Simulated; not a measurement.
# Pt3Ce, LDA: a self-consistent calculation at fixed positions

Program: an electronic-structure code (development build), plane waves with its own PAW datasets. The cell is a known structure type with other elements put in, at an estimated volume. It was generated, and needn't be a real material.

## Input

Lengths are in Å, energies in eV and positions fractional. Keys for the starting density, mixing and convergence are left out.

```yaml
crystal:
  lattice:
    - [4.01567, 0.0, 0.0]
    - [0.0, 4.01567, 0.0]
    - [0.0, 0.0, 4.01567]
  atoms:
    - { symbol: Pt, position: [0.0, 0.5, 0.5] }
    - { symbol: Pt, position: [0.5, 0.0, 0.5] }
    - { symbol: Pt, position: [0.5, 0.5, 0.0] }
    - { symbol: Ce, position: [0.0, 0.0, 0.0] }
kpoints:
  mp_grid: { grid: [5, 5, 5], shift: [0.0, 0.0, 0.0] }
magnetization:
  spin_polarized: false
scf:
  occupations: { method: fermi_dirac }
  lower_state_search: "off"
hamiltonian:
  pseudopotentials: { kind: paw }
  xc: lda
basis:
  ecutwfc: 420
```

## Result

- Free energy: -43136.2598 eV per cell, -10784.0650 eV per atom (its zero depends on the PAW datasets)
- Energy extrapolated to zero smearing: -43136.2179 eV per cell
- Valence electrons: 66
- k-points at the start of the run: 10
- Spin: not polarised

Electrons near each atom are the smooth valence density's integral over a sphere (radii in Å: Pt 1.40, Ce 1.40). The spheres may overlap, only waves up to 11 Å⁻¹ are summed, and the values aren't ionic charges.

| Atom | Electrons |
|---|---|
| Pt 1 | 17.21 |
| Pt 2 | 17.21 |
| Pt 3 | 17.21 |
| Ce 4 | 9.79 |

Long-wave Fourier components of the smooth valence density, as its integral over the cell times exp(-iG·r), in electrons:

| h k l | d, Å | Re | Im |
|---|---|---|---|
| 0 0 1 | 4.016 | -6.57 | 0.00 |
| 0 1 0 | 4.016 | -6.57 | 0.00 |
| 1 0 0 | 4.016 | -6.57 | 0.00 |
| 0 1 1 | 2.840 | -6.18 | 0.00 |
| 0 1 -1 | 2.840 | -6.18 | 0.00 |
| 1 0 1 | 2.840 | -6.18 | 0.00 |
| 1 0 -1 | 2.840 | -6.18 | 0.00 |
| 1 1 0 | 2.840 | -6.18 | 0.00 |
| 1 -1 0 | 2.840 | -6.18 | 0.00 |
| 1 1 1 | 2.318 | 26.6 | 0.00 |
| 1 1 -1 | 2.318 | 26.6 | 0.00 |
| 1 -1 1 | 2.318 | 26.6 | 0.00 |
| 1 -1 -1 | 2.318 | 26.6 | 0.00 |
| 0 0 2 | 2.008 | 20.7 | 0.00 |

This state isn't known to be the ground state.
